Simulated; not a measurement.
# Ga2PtLi, LDA with spin-orbit coupling: a self-consistent calculation at fixed positions

Program: an electronic-structure code (development build), plane waves with its own PAW datasets. The cell is a known structure type with other elements put in, at an estimated volume, with no exact symmetry. It was generated, and needn't be a real material.

## Input

Lengths are in Å, energies in eV and positions fractional. Keys for the starting density, mixing and convergence are left out.

```yaml
crystal:
  lattice:
    - [0.00201637, 3.15077882, 3.15400461]
    - [3.14771402, 0.00725853, 3.14876245]
    - [3.15069732, 3.14851896, 0.00427623]
  atoms:
    - { symbol: Ga, position: [0.219699, 0.273539, 0.263988] }
    - { symbol: Ga, position: [0.73739, 0.735136, 0.771529] }
    - { symbol: Pt, position: [0.538907, 0.540264, 0.438827] }
    - { symbol: Li, position: [0.044358, 0.978662, 0.031631] }
kpoints:
  mp_grid: { grid: [5, 5, 5], shift: [0.0, 0.0, 0.0] }
magnetization:
  noncollinear: true
  spin_orbit: true
scf:
  occupations: { method: gaussian, width: 0.0147 }
hamiltonian:
  pseudopotentials: { kind: paw_fr }
  xc: lda
basis:
  ecutwfc: 420
```

## Result

- Free energy: -19896.0108 eV per cell, -4974.0027 eV per atom (its zero depends on the PAW datasets)
- Energy extrapolated to zero smearing: -19896.0108 eV per cell
- Valence electrons: 47
- k-points at the start of the run: 63
- Spin: spinor wavefunctions, with every site's spin moment under 0.01 μB

Electrons near each atom are the smooth valence density's integral over a sphere (radii in Å: Ga 1.40, Pt 1.40, Li 1.40). The spheres may overlap, only waves up to 11 Å⁻¹ are summed, and the values aren't ionic charges.

| Atom | Electrons |
|---|---|
| Ga 1 | 12.15 |
| Ga 2 | 12.17 |
| Pt 3 | 17.05 |
| Li 4 | 2.93 |

Long-wave Fourier components of the smooth valence density, as its integral over the cell times exp(-iG·r), in electrons:

| h k l | d, Å | Re | Im |
|---|---|---|---|
| 1 1 1 | 3.640 | -9.84 | 0.72 |
| 1 0 0 | 3.637 | -9.23 | 2.66 |
| 0 0 1 | 3.633 | -9.25 | -5.27 |
| 0 1 0 | 3.629 | -12.6 | 3.54 |
| 1 1 0 | 3.149 | -6.65 | -7.70 |
| 0 1 1 | 3.148 | -5.22 | 3.94 |
| 1 0 1 | 3.146 | -5.66 | 0.24 |
| 2 1 1 | 2.229 | 23.1 | -1.57 |
| 1 1 2 | 2.227 | 23.4 | -0.52 |
| 1 0 -1 | 2.227 | 22.1 | -0.87 |
| 1 2 1 | 2.226 | 23.3 | -3.46 |
| 1 -1 0 | 2.224 | 23.5 | 1.81 |
| 0 1 -1 | 2.222 | 22.2 | -2.69 |
| 2 2 1 | 1.901 | -4.81 | 2.51 |

This state isn't known to be the ground state.
